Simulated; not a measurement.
# Y4H16Al4, r2SCAN: a self-consistent calculation at fixed positions

Program: an electronic-structure code (development build), plane waves with its own PAW datasets. The cell is a slab in vacuum. It was generated, and needn't be a real material.

## Input

Lengths are in Å, energies in eV and positions fractional. Keys for the starting density, mixing and convergence are left out.

```yaml
crystal:
  lattice:
    - [5.210398, 0.0, 0.0]
    - [2.538021, -6.37782, 0.0]
    - [0.0, 0.0, 25.60478545]
  atoms:
    - { symbol: "Y", position: [0.268896, 0.952271, 0.43021817] }
    - { symbol: "Y", position: [0.099469, 0.273394, 0.61667795] }
    - { symbol: "Y", position: [0.560678, 0.367257, 0.38295083] }
    - { symbol: "Y", position: [0.394928, 0.691491, 0.57022826] }
    - { symbol: H, position: [0.84514, 0.010367, 0.36890373] }
    - { symbol: H, position: [0.67451, 0.331736, 0.55666485] }
    - { symbol: H, position: [0.187401, 0.634971, 0.44011214] }
    - { symbol: H, position: [0.009841, 0.962645, 0.62889999] }
    - { symbol: H, position: [0.550949, 0.167971, 0.45960682] }
    - { symbol: H, position: [0.392103, 0.485634, 0.64461069] }
    - { symbol: H, position: [0.630412, 0.707952, 0.48082789] }
    - { symbol: H, position: [0.463454, 0.025413, 0.66803081] }
    - { symbol: H, position: [0.98813, 0.307083, 0.44334895] }
    - { symbol: H, position: [0.814525, 0.62586, 0.63094378] }
    - { symbol: H, position: [0.644635, 0.686414, 0.37125595] }
    - { symbol: H, position: [0.472037, 0.001326, 0.55931999] }
    - { symbol: H, position: [0.270213, 0.148576, 0.35230844] }
    - { symbol: H, position: [0.107791, 0.46908, 0.54122463] }
    - { symbol: H, position: [0.202043, 0.615505, 0.3319692] }
    - { symbol: H, position: [0.029536, 0.938636, 0.5194074] }
    - { symbol: Al, position: [0.848389, 0.789992, 0.33616166] }
    - { symbol: Al, position: [0.676287, 0.113209, 0.52387655] }
    - { symbol: Al, position: [0.974255, 0.53089, 0.47596889] }
    - { symbol: Al, position: [0.807594, 0.851579, 0.66238381] }
kpoints:
  mp_grid: { grid: [4, 3, 1], shift: [0.0, 0.5, 0.0] }
magnetization:
  spin_polarized: false
scf:
  occupations: { method: fermi_dirac, width: 0.0333 }
  lower_state_search: "off"
hamiltonian:
  pseudopotentials: { kind: paw }
  xc: r2scan
efield:
  axis: 3
  dipole_correction: true
basis:
  ecutwfc: 500
```

## Result

- Free energy: -17852.5943 eV per cell, -743.8581 eV per atom (its zero depends on the PAW datasets)
- Energy extrapolated to zero smearing: -17852.5771 eV per cell
- Valence electrons: 72
- k-points at the start of the run: 7
- Spin: not polarised

Electrons near each atom are the smooth valence density's integral over a sphere (radii in Å: Y 1.40, H 0.66, Al 1.40). The spheres may overlap, only waves up to 11 Å⁻¹ are summed, and the values aren't ionic charges.

| Atom | Electrons |
|---|---|
| Y 1 | 8.70 |
| Y 2 | 8.67 |
| Y 3 | 8.66 |
| Y 4 | 8.71 |
| H 5 | 0.67 |
| H 6 | 0.67 |
| H 7 | 0.66 |
| H 8 | 0.67 |
| H 9 | 0.66 |
| H 10 | 0.59 |
| H 11 | 0.66 |
| H 12 | 0.65 |
| H 13 | 0.67 |
| H 14 | 0.67 |
| H 15 | 0.67 |
| H 16 | 0.66 |
| H 17 | 0.58 |
| H 18 | 0.65 |
| H 19 | 0.64 |
| H 20 | 0.65 |
| Al 21 | 1.98 |
| Al 22 | 2.10 |
| Al 23 | 2.08 |
| Al 24 | 1.99 |

Long-wave Fourier components of the smooth valence density, as its integral over the cell times exp(-iG·r), in electrons:

| h k l | d, Å | Re | Im |
|---|---|---|---|
| 0 0 1 | 25.605 | -57.0 | -0.02 |
| 0 0 2 | 12.802 | 22.7 | -0.07 |
| 0 0 3 | 8.535 | 8.82 | 0.19 |
| 0 0 4 | 6.401 | -22.8 | -0.19 |
| 0 1 0 | 6.378 | -0.23 | -0.95 |
| 0 1 1 | 6.189 | -0.31 | -0.28 |
| 0 1 -1 | 6.189 | 0.22 | 0.87 |
| 0 1 2 | 5.709 | 2.34 | 4.67 |
| 0 1 -2 | 5.709 | -0.12 | -0.50 |
| 0 0 5 | 5.121 | 19.9 | 0.01 |
| 0 1 3 | 5.109 | -5.53 | -11.4 |
| 0 1 -3 | 5.109 | -0.17 | -0.27 |
| 1 0 0 | 4.841 | -6.02 | -10.3 |
| 1 1 0 | 4.806 | 5.60 | -8.48 |

This state isn't known to be the ground state.
